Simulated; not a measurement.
# Ca2O6Co2, PBEsol +U: a self-consistent calculation at fixed positions

Program: an electronic-structure code (development build), plane waves with its own PAW datasets. The cell is a known structure type with other elements put in, at an estimated volume. It was generated, and needn't be a real material.

## Input

Lengths are in Å, energies in eV and positions fractional. Keys for the starting density, mixing and convergence are left out.

```yaml
crystal:
  lattice:
    - [0.0, 3.63898756, 3.63898756]
    - [3.63898756, 0.0, 3.63898756]
    - [3.63898756, 3.63898756, 0.0]
  symmetry: { detect: false, time_reversal: true }
  atoms:
    - { symbol: Ca, position: [0.0, 0.0, 0.0] }
    - { symbol: O, position: [0.0, 0.0, 0.5] }
    - { symbol: O, position: [0.5, 0.5, 0.0] }
    - { symbol: O, position: [0.5, 0.0, 0.0] }
    - { symbol: O, position: [0.0, 0.5, 0.5] }
    - { symbol: O, position: [0.5, 0.0, 0.5] }
    - { symbol: O, position: [0.0, 0.5, 0.0] }
    - { symbol: Ca, position: [0.5, 0.5, 0.5] }
    - { symbol: Co, position: [0.25, 0.25, 0.25], spin: 3.0 }
    - { symbol: Co, position: [0.75, 0.75, 0.75], spin: 3.0 }
kpoints:
  mp_grid: { grid: [4, 4, 4], shift: [0.0, 0.0, 0.0] }
magnetization:
  spin_polarized: true
scf:
  occupations: { method: fermi_dirac }
  lower_state_search: standard
hamiltonian:
  pseudopotentials: { kind: paw }
  xc: pbesol
  hubbard:
    projectors: all-electron-ortho-atomic
    sites: [{ species: Co, l: d, u_eff: 5.23 }]
basis:
  ecutwfc: 420
```

## Result

- Free energy: -17133.5270 eV per cell, -1713.3527 eV per atom (its zero depends on the PAW datasets)
- Energy extrapolated to zero smearing: -17133.4480 eV per cell
- Valence electrons: 90
- k-points at the start of the run: 36
- Spin: collinear
- Total spin moment of the cell: about 2.8 μB

Electrons near each atom are the smooth valence density's integral over a sphere (radii in Å: Ca 1.40, O 0.95, Co 1.39). The spheres may overlap, only waves up to 11 Å⁻¹ are summed, and the values aren't ionic charges. The spin moments are the program's own, from other spheres that don't overlap.

| Atom | Electrons | Spin moment, μB |
|---|---|---|
| Ca 1 | 8.63 | 0.01 |
| O 2 | 5.72 | -0.09 |
| O 3 | 5.72 | -0.09 |
| O 4 | 5.72 | -0.07 |
| O 5 | 5.72 | -0.07 |
| O 6 | 5.72 | -0.07 |
| O 7 | 5.72 | -0.07 |
| Ca 8 | 8.63 | 0.01 |
| Co 9 | 18.74 | 1.49 |
| Co 10 | 18.74 | 1.49 |

Long-wave Fourier components of the smooth valence density, as the integral over the cell of the density times exp(-iG·r), in electrons:

| h k l | d, Å | Re | Im |
|---|---|---|---|
| 0 1 1 | 3.639 | -23.7 | 0.00 |
| 1 0 1 | 3.639 | -23.7 | 0.00 |
| 1 1 0 | 3.639 | -23.7 | 0.00 |
| 0 1 -1 | 2.573 | 24.4 | 0.00 |
| 1 0 -1 | 2.573 | 24.4 | 0.00 |
| 1 1 2 | 2.573 | 24.4 | 0.00 |
| 1 -1 0 | 2.573 | 24.5 | 0.00 |
| 1 2 1 | 2.573 | 24.4 | 0.00 |
| 2 1 1 | 2.573 | 24.4 | 0.00 |
| 0 1 2 | 2.194 | 0.00 | 0.04 |
| 0 2 1 | 2.194 | 0.00 | -0.05 |
| 1 0 2 | 2.194 | 0.00 | -0.04 |
| 1 2 0 | 2.194 | 0.00 | -0.08 |
| 1 2 2 | 2.194 | 0.00 | 0.04 |

This state isn't known to be the ground state.
